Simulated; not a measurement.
# Cu2Sc2O4, r2SCAN +U: a self-consistent calculation at fixed positions

Program: an electronic-structure code (development build), plane waves with its own PAW datasets. The cell matches entry 4000158 of the Crystallography Open Database, at 1.000 times its volume per atom.

## Input

Lengths are in Å, energies in eV and positions fractional. Keys for the starting density, mixing and convergence are left out.

```yaml
crystal:
  lattice:
    - [3.21677228, 0.0, 0.0]
    - [-1.60843615, 2.78589563, 0.0]
    - [0.0, 0.0, 11.41002992]
  atoms:
    - { symbol: Cu, position: [0.3333, 0.6667, 0.25] }
    - { symbol: Cu, position: [0.6666, 0.3333, 0.75] }
    - { symbol: Sc, position: [0.0, 0.0, 0.0] }
    - { symbol: Sc, position: [0.0, 0.0, 0.5] }
    - { symbol: O, position: [0.3333, 0.6667, 0.08943] }
    - { symbol: O, position: [0.6666, 0.3333, 0.58943] }
    - { symbol: O, position: [0.3333, 0.6667, 0.41057] }
    - { symbol: O, position: [0.6667, 0.3334, 0.91057] }
kpoints:
  mp_grid: { grid: [6, 6, 2], shift: [0.0, 0.0, 0.0] }
magnetization:
  spin_polarized: true
scf:
  occupations: { method: gaussian, width: 0.0208 }
hamiltonian:
  pseudopotentials: { kind: paw }
  xc: r2scan
  hubbard:
    projectors: all-electron-ortho-atomic
    sites: [{ species: Cu, l: d, u_eff: 6.97 }]
basis:
  ecutwfc: 500
```

## Result

- Free energy: -19826.6234 eV per cell, -2478.3279 eV per atom (its zero depends on the PAW datasets)
- Energy extrapolated to zero smearing: -19826.6234 eV per cell
- Valence electrons: 84
- k-points at the start of the run: 40
- Spin: collinear, with every site's spin moment under 0.01 μB

Electrons near each atom are the smooth valence density's integral over a sphere (radii in Å: Cu 1.40, Sc 1.40, O 0.95). The spheres may overlap, only waves up to 11 Å⁻¹ are summed, and the values aren't ionic charges.

| Atom | Electrons |
|---|---|
| Cu 1 | 19.04 |
| Cu 2 | 19.04 |
| Sc 3 | 9.91 |
| Sc 4 | 9.91 |
| O 5 | 5.81 |
| O 6 | 5.81 |
| O 7 | 5.81 |
| O 8 | 5.81 |

Long-wave Fourier components of the smooth valence density, as its integral over the cell times exp(-iG·r), in electrons:

| h k l | d, Å | Re | Im |
|---|---|---|---|
| 0 0 2 | 5.705 | -7.15 | 0.00 |
| 0 0 4 | 2.853 | 29.7 | 0.00 |
| 0 1 0 | 2.786 | -11.0 | 0.00 |
| 1 -1 0 | 2.786 | -11.0 | -0.01 |
| 1 0 0 | 2.786 | -11.0 | -0.01 |
| 0 1 1 | 2.706 | 31.8 | 0.00 |
| 0 1 -1 | 2.706 | -31.8 | 0.00 |
| 1 -1 1 | 2.706 | 31.8 | 0.01 |
| 1 -1 -1 | 2.706 | -31.8 | -0.01 |
| 1 0 1 | 2.706 | -31.8 | -0.01 |
| 1 0 -1 | 2.706 | 31.8 | 0.01 |
| 0 1 2 | 2.503 | 20.5 | 0.00 |
| 0 1 -2 | 2.503 | 20.5 | 0.00 |
| 1 -1 2 | 2.503 | 20.5 | 0.00 |

This state isn't known to be the ground state.
